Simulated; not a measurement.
# C2NOH6F, a composed functional: a self-consistent calculation at fixed positions

Program: an electronic-structure code (development build), plane waves with its own PAW datasets. The system is an isolated atom, molecule or cluster in a periodic box. It carries a charge of -1 e.

## Input

Lengths are in Å, energies in eV and positions fractional. Keys for the starting density, mixing and convergence are left out.

```yaml
crystal:
  lattice:
    - [11.790511, 0.0, 0.0]
    - [0.0, 12.427856, 0.0]
    - [0.0, 0.0, 12.162742]
  atoms:
    - { symbol: C, position: [0.45839273, 0.460840911, 0.456287276], spin: 0.2 }
    - { symbol: "N", position: [0.524343631, 0.367387696, 0.491535545], spin: 0.2 }
    - { symbol: O, position: [0.525527609, 0.367031359, 0.603240752], spin: 0.2 }
    - { symbol: C, position: [0.519451255, 0.565379596, 0.479298757], spin: 0.2 }
    - { symbol: H, position: [0.381055597, 0.460957483, 0.495500682] }
    - { symbol: H, position: [0.443374786, 0.456533128, 0.370936896] }
    - { symbol: H, position: [0.609032495, 0.384416837, 0.468219024] }
    - { symbol: H, position: [0.581570836, 0.418256038, 0.629063104] }
    - { symbol: H, position: [0.469290101, 0.632968641, 0.45376661] }
    - { symbol: H, position: [0.534678114, 0.571732254, 0.565825448] }
    - { symbol: F, position: [0.618944403, 0.568759546, 0.43093091], spin: 0.2 }
kpoints:
  mp_grid: { grid: [1, 1, 1], shift: [0.0, 0.0, 0.0] }
magnetization:
  spin_polarized: true
scf:
  occupations: { method: gaussian, width: 0.0304 }
hamiltonian:
  pseudopotentials: { kind: paw }
  xc: { exchange: r2scan, correlation: pbe }
basis:
  ecutwfc: 500
total_charge: -1
```

## Result

- Free energy: -2361.8788 eV per cell, -214.7163 eV per atom (its zero depends on the PAW datasets)
- Energy extrapolated to zero smearing: -2361.8788 eV per cell
- Valence electrons: 33
- k-points at the start of the run: 1
- Spin: collinear, with every site's spin moment under 0.01 μB

Electrons near each atom are the smooth valence density's integral over a sphere (radii in Å: C 1.06, N 1.02, O 0.95, H 0.66, F 0.96). The spheres may overlap, only waves up to 11 Å⁻¹ are summed, and the values aren't ionic charges.

| Atom | Electrons |
|---|---|
| C 1 | 4.92 |
| N 2 | 5.62 |
| O 3 | 6.06 |
| C 4 | 5.22 |
| H 5 | 0.97 |
| H 6 | 0.94 |
| H 7 | 0.92 |
| H 8 | 1.07 |
| H 9 | 0.92 |
| H 10 | 0.94 |
| F 11 | 6.95 |

Long-wave Fourier components of the smooth valence density, as the integral over the cell of the density times exp(-iG·r), in electrons:

| h k l | d, Å | Re | Im |
|---|---|---|---|
| 0 1 0 | 12.428 | -25.6 | -5.03 |
| 0 0 1 | 12.163 | -28.3 | -1.23 |
| 1 0 0 | 11.790 | -28.2 | 5.94 |
| 0 1 1 | 8.693 | 26.5 | 6.09 |
| 0 1 -1 | 8.693 | 19.2 | 2.19 |
| 1 1 0 | 8.554 | 21.7 | 0.68 |
| 1 -1 0 | 8.554 | 23.3 | -10.1 |
| 1 0 1 | 8.466 | 25.8 | -4.74 |
| 1 0 -1 | 8.466 | 24.4 | -5.63 |
| 1 1 1 | 6.997 | -23.2 | -0.16 |
| 1 1 -1 | 6.997 | -15.3 | -0.45 |
| 1 -1 1 | 6.997 | -18.3 | 6.00 |
| 1 -1 -1 | 6.997 | -23.3 | 11.1 |
| 0 2 0 | 6.214 | 11.0 | 4.99 |

This state isn't known to be the ground state.
